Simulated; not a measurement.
# O6HfNa2H7, PBE: a self-consistent calculation at fixed positions

Program: an electronic-structure code (development build), plane waves with its own PAW datasets. The cell is a crystal's, with a point defect. It was generated, and needn't be a real material.

## Input

Lengths are in Å, energies in eV and positions fractional. Keys for the starting density, mixing and convergence are left out.

```yaml
crystal:
  lattice:
    - [3.110123, 1.777329, 4.808413]
    - [-3.152551, 1.774285, 4.836412]
    - [-0.02385, -3.577218, 4.83178]
  atoms:
    - { symbol: O, position: [0.570371, 0.868111, 0.315915] }
    - { symbol: O, position: [0.294776, 0.582334, 0.874446] }
    - { symbol: O, position: [0.866556, 0.287347, 0.578161] }
    - { symbol: O, position: [0.424674, 0.143395, 0.6754] }
    - { symbol: O, position: [0.719319, 0.410368, 0.133983] }
    - { symbol: O, position: [0.14671, 0.722566, 0.427582] }
    - { symbol: Hf, position: [0.50679, 0.495311, 0.485464] }
    - { symbol: Na, position: [0.844689, 0.832196, 0.828837] }
    - { symbol: Na, position: [0.174684, 0.174841, 0.152249] }
    - { symbol: H, position: [0.639765, 0.965139, 0.37861] }
    - { symbol: H, position: [0.373033, 0.657469, 0.912712] }
    - { symbol: H, position: [0.931325, 0.370785, 0.647328] }
    - { symbol: H, position: [0.350941, 0.047805, 0.655971] }
    - { symbol: H, position: [0.641374, 0.356314, 0.05036] }
    - { symbol: H, position: [0.078171, 0.624153, 0.350807] }
    - { symbol: H, position: [0.208738, 0.833088, 0.944369] }
kpoints:
  mp_grid: { grid: [4, 4, 4], shift: [0.5, 0.5, 0.0] }
magnetization:
  spin_polarized: false
scf:
  occupations: { method: fermi_dirac }
  lower_state_search: "off"
hamiltonian:
  pseudopotentials: { kind: paw }
  xc: pbe
basis:
  ecutwfc: 420
```

## Result

- Free energy: -22214.7166 eV per cell, -1388.4198 eV per atom (its zero depends on the PAW datasets)
- Energy extrapolated to zero smearing: -22214.6537 eV per cell
- Valence electrons: 87
- k-points at the start of the run: 32
- Spin: not polarised

Electrons near each atom are the smooth valence density's integral over a sphere (radii in Å: O 0.95, Hf 1.40, Na 1.40, H 0.66). The spheres may overlap, only waves up to 11 Å⁻¹ are summed, and the values aren't ionic charges.

| Atom | Electrons |
|---|---|
| O 1 | 5.73 |
| O 2 | 5.85 |
| O 3 | 5.77 |
| O 4 | 5.89 |
| O 5 | 5.80 |
| O 6 | 5.70 |
| Hf 7 | 24.25 |
| Na 8 | 8.27 |
| Na 9 | 8.28 |
| H 10 | 0.75 |
| H 11 | 1.20 |
| H 12 | 0.86 |
| H 13 | 1.12 |
| H 14 | 0.87 |
| H 15 | 0.65 |
| H 16 | 0.58 |

Long-wave Fourier components of the smooth valence density, as its integral over the cell times exp(-iG·r), in electrons:

| h k l | d, Å | Re | Im |
|---|---|---|---|
| 0 1 0 | 5.072 | -18.9 | -0.52 |
| 1 0 0 | 5.050 | -19.7 | -0.72 |
| 0 0 1 | 5.027 | -20.2 | -1.17 |
| 1 1 1 | 4.825 | -34.2 | -1.15 |
| 0 1 1 | 4.352 | 13.7 | 2.73 |
| 1 0 1 | 4.317 | 18.3 | 0.79 |
| 1 1 0 | 4.297 | 17.9 | -0.44 |
| 1 -1 0 | 3.131 | 15.9 | -2.13 |
| 1 0 -1 | 3.102 | 19.4 | -4.32 |
| 0 1 -1 | 3.099 | 17.0 | -1.28 |
| 1 2 1 | 3.015 | 8.57 | 1.82 |
| 1 1 2 | 3.003 | 8.78 | 4.13 |
| 2 1 1 | 2.994 | 6.66 | 0.81 |
| 1 -1 -1 | 2.663 | -3.59 | 1.41 |

This state isn't known to be the ground state.
